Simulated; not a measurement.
# Ga2Ni2, a composed functional: a self-consistent calculation at fixed positions

Program: an electronic-structure code (development build), plane waves with its own PAW datasets. The cell is disordered. It was generated, and needn't be a real material.

## Input

Lengths are in Å, energies in eV and positions fractional. Keys for the starting density, mixing and convergence are left out.

```yaml
crystal:
  lattice:
    - [4.183165, 0.520444, 0.120146]
    - [-0.539671, 3.584949, 0.583445]
    - [0.51665, -0.103849, 3.461257]
  atoms:
    - { symbol: Ga, position: [0.241755, 0.059319, 0.050914] }
    - { symbol: Ga, position: [0.57831, 0.586404, 0.836622] }
    - { symbol: Ni, position: [0.111866, 0.518194, 0.500433] }
    - { symbol: Ni, position: [0.701348, 0.107701, 0.36208] }
kpoints:
  mp_grid: { grid: [4, 5, 5], shift: [0.0, 0.0, 0.0] }
magnetization:
  spin_polarized: false
scf:
  occupations: { method: fermi_dirac, width: 0.0743 }
  lower_state_search: "off"
hamiltonian:
  pseudopotentials: { kind: paw }
  xc: { exchange: rpw86, correlation: lyp }
basis:
  ecutwfc: 420
```

## Result

- Free energy: -19361.3131 eV per cell, -4840.3283 eV per atom (its zero depends on the PAW datasets)
- Energy extrapolated to zero smearing: -19361.2951 eV per cell
- Valence electrons: 62
- k-points at the start of the run: 51
- Spin: not polarised

Electrons near each atom are the smooth valence density's integral over a sphere (radii in Å: Ga 1.40, Ni 1.38). The spheres may overlap, only waves up to 11 Å⁻¹ are summed, and the values aren't ionic charges.

| Atom | Electrons |
|---|---|
| Ga 1 | 12.51 |
| Ga 2 | 12.48 |
| Ni 3 | 17.77 |
| Ni 4 | 17.78 |

Long-wave Fourier components of the smooth valence density, as its integral over the cell times exp(-iG·r), in electrons:

| h k l | d, Å | Re | Im |
|---|---|---|---|
| 1 0 0 | 4.152 | -1.59 | -0.79 |
| 0 1 0 | 3.648 | -2.42 | -6.07 |
| 0 0 1 | 3.428 | -9.57 | -5.74 |
| 1 0 1 | 2.903 | -7.93 | -9.70 |
| 1 -1 0 | 2.796 | -9.59 | 7.12 |
| 1 1 0 | 2.688 | -2.49 | 5.98 |
| 0 1 1 | 2.650 | -0.84 | -13.3 |
| 1 0 -1 | 2.443 | -13.3 | -1.93 |
| 0 1 -1 | 2.370 | 19.4 | 18.0 |
| 1 1 1 | 2.349 | 16.9 | -25.4 |
| 1 -1 1 | 2.201 | 24.5 | -4.04 |
| 1 -1 -1 | 2.134 | 19.5 | -28.5 |
| 2 0 0 | 2.076 | -10.2 | -23.5 |
| 1 1 -1 | 1.940 | -5.82 | -23.4 |

This state isn't known to be the ground state.
